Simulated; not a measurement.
# F6PdZn, PBE: a self-consistent calculation at fixed positions

Program: an electronic-structure code (development build), plane waves with its own PAW datasets. The cell is strained, with displaced atoms. It was generated, and needn't be a real material.

## Input

Lengths are in Å, energies in eV and positions fractional. Keys for the starting density, mixing and convergence are left out.

```yaml
crystal:
  lattice:
    - [2.458915, 4.319362, 0.011339]
    - [-2.662896, 4.437131, -0.007931]
    - [0.085758, -2.917017, 4.671716]
  atoms:
    - { symbol: F, position: [0.225408, 0.625277, 0.751732] }
    - { symbol: F, position: [0.915823, 0.231428, 0.779976] }
    - { symbol: F, position: [0.605496, 0.916706, 0.762082] }
    - { symbol: F, position: [0.740672, 0.363807, 0.19382] }
    - { symbol: F, position: [0.109138, 0.737456, 0.220639] }
    - { symbol: F, position: [0.365052, 0.077773, 0.224034] }
    - { symbol: Pd, position: [0.988342, 0.00833, 0.001972] }
    - { symbol: Zn, position: [0.490115, 0.48418, 0.481787] }
kpoints:
  mp_grid: { grid: [4, 4, 4], shift: [0.0, 0.5, 0.5] }
magnetization:
  spin_polarized: false
scf:
  occupations: { method: fermi_dirac }
  lower_state_search: "off"
hamiltonian:
  pseudopotentials: { kind: paw }
  xc: pbe
basis:
  ecutwfc: 420
```

## Result

- Free energy: -15137.9247 eV per cell, -1892.2406 eV per atom (its zero depends on the PAW datasets)
- Energy extrapolated to zero smearing: -15137.9247 eV per cell
- Valence electrons: 72
- k-points at the start of the run: 32
- Spin: not polarised

Electrons near each atom are the smooth valence density's integral over a sphere (radii in Å: F 0.96, Pd 1.40, Zn 1.40). The spheres may overlap, only waves up to 11 Å⁻¹ are summed, and the values aren't ionic charges.

| Atom | Electrons |
|---|---|
| F 1 | 6.69 |
| F 2 | 6.70 |
| F 3 | 6.69 |
| F 4 | 6.77 |
| F 5 | 6.69 |
| F 6 | 6.75 |
| Pd 7 | 18.54 |
| Zn 8 | 10.98 |

Long-wave Fourier components of the smooth valence density, as its integral over the cell times exp(-iG·r), in electrons:

| h k l | d, Å | Re | Im |
|---|---|---|---|
| 0 0 1 | 4.673 | 10.8 | -0.80 |
| 0 1 0 | 4.285 | 6.97 | -1.68 |
| 1 1 -1 | 4.175 | 7.56 | -0.37 |
| 1 0 0 | 4.146 | 5.91 | -1.20 |
| 0 1 -1 | 3.803 | 24.6 | -3.01 |
| 1 1 0 | 3.713 | 25.6 | 1.82 |
| 1 0 -1 | 3.673 | 25.8 | 1.11 |
| 0 1 1 | 2.759 | 16.0 | -0.06 |
| 1 1 -2 | 2.734 | 15.9 | 0.79 |
| 1 0 1 | 2.734 | 16.0 | 4.08 |
| 1 2 -1 | 2.586 | 5.15 | -0.26 |
| 1 -1 0 | 2.559 | 1.62 | 1.13 |
| 2 1 -1 | 2.485 | 3.26 | 0.37 |
| 0 1 -2 | 2.388 | -0.52 | -1.70 |

This state isn't known to be the ground state.
